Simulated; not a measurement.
# Be8Se8, r2SCAN: a self-consistent calculation at fixed positions

Program: an electronic-structure code (development build), plane waves with its own PAW datasets. The cell is a slab in vacuum. It was generated, and needn't be a real material.

## Input

Lengths are in Å, energies in eV and positions fractional. Keys for the starting density, mixing and convergence are left out.

```yaml
crystal:
  lattice:
    - [3.718944, 0.0, 0.0]
    - [-0.202926, -3.538916, 0.0]
    - [0.0, 0.0, 36.55774523]
  atoms:
    - { symbol: Be, position: [0.598557, 0.346701, 0.27095579] }
    - { symbol: Be, position: [0.131965, 0.891164, 0.33605089] }
    - { symbol: Be, position: [0.641593, 0.434432, 0.41532846] }
    - { symbol: Be, position: [0.13877, 0.888694, 0.48172927] }
    - { symbol: Be, position: [0.687269, 0.391257, 0.54944954] }
    - { symbol: Be, position: [0.153717, 0.912161, 0.61963453] }
    - { symbol: Be, position: [0.612895, 0.419045, 0.69905574] }
    - { symbol: Be, position: [0.243809, 0.949657, 0.76749113] }
    - { symbol: Se, position: [0.131314, 0.411157, 0.23250887] }
    - { symbol: Se, position: [0.575458, 0.869738, 0.30753392] }
    - { symbol: Se, position: [0.152566, 0.361646, 0.37452226] }
    - { symbol: Se, position: [0.640802, 0.857065, 0.4449716] }
    - { symbol: Se, position: [0.161643, 0.424623, 0.51541559] }
    - { symbol: Se, position: [0.678776, 0.924514, 0.58193865] }
    - { symbol: Se, position: [0.162804, 0.440086, 0.65506358] }
    - { symbol: Se, position: [0.693698, 0.952558, 0.72814114] }
kpoints:
  mp_grid: { grid: [5, 5, 1], shift: [0.5, 0.0, 0.0] }
magnetization:
  spin_polarized: false
scf:
  occupations: { method: gaussian, width: 0.0166 }
  lower_state_search: "off"
hamiltonian:
  pseudopotentials: { kind: paw }
  xc: r2scan
efield:
  axis: 3
  dipole_correction: true
  amplitude: 0.269
basis:
  ecutwfc: 500
```

## Result

- Free energy: -44579.3324 eV per cell, -2786.2083 eV per atom (its zero depends on the PAW datasets)
- Energy extrapolated to zero smearing: -44579.3316 eV per cell
- Valence electrons: 144
- k-points at the start of the run: 13
- Spin: not polarised

Electrons near each atom are the smooth valence density's integral over a sphere (radii in Å: Be 1.31, Se 1.40). The spheres may overlap, only waves up to 11 Å⁻¹ are summed, and the values aren't ionic charges.

| Atom | Electrons |
|---|---|
| Be 1 | 1.99 |
| Be 2 | 2.36 |
| Be 3 | 2.42 |
| Be 4 | 2.17 |
| Be 5 | 2.35 |
| Be 6 | 2.05 |
| Be 7 | 2.15 |
| Be 8 | 1.36 |
| Se 9 | 14.82 |
| Se 10 | 15.39 |
| Se 11 | 15.21 |
| Se 12 | 15.45 |
| Se 13 | 15.37 |
| Se 14 | 15.36 |
| Se 15 | 15.25 |
| Se 16 | 15.36 |

Long-wave Fourier components of the smooth valence density, as its integral over the cell times exp(-iG·r), in electrons:

| h k l | d, Å | Re | Im |
|---|---|---|---|
| 0 0 1 | 36.558 | -79.7 | -8.24 |
| 0 0 2 | 18.279 | -14.2 | -2.14 |
| 0 0 3 | 12.186 | 19.8 | 6.16 |
| 0 0 4 | 9.139 | 14.0 | 4.37 |
| 0 0 5 | 7.311 | -7.37 | -1.00 |
| 0 0 6 | 6.093 | -10.1 | -10.6 |
| 0 0 7 | 5.223 | 0.37 | 0.27 |
| 0 0 8 | 4.570 | 5.61 | 11.8 |
| 0 0 9 | 4.062 | 6.86 | 4.96 |
| 1 0 0 | 3.713 | -0.65 | -2.42 |
| 1 0 1 | 3.694 | -12.0 | -1.16 |
| 1 0 -1 | 3.694 | 16.4 | 1.30 |
| 0 0 10 | 3.656 | -8.59 | -14.8 |
| 1 0 2 | 3.639 | -0.20 | -7.74 |

This state isn't known to be the ground state.
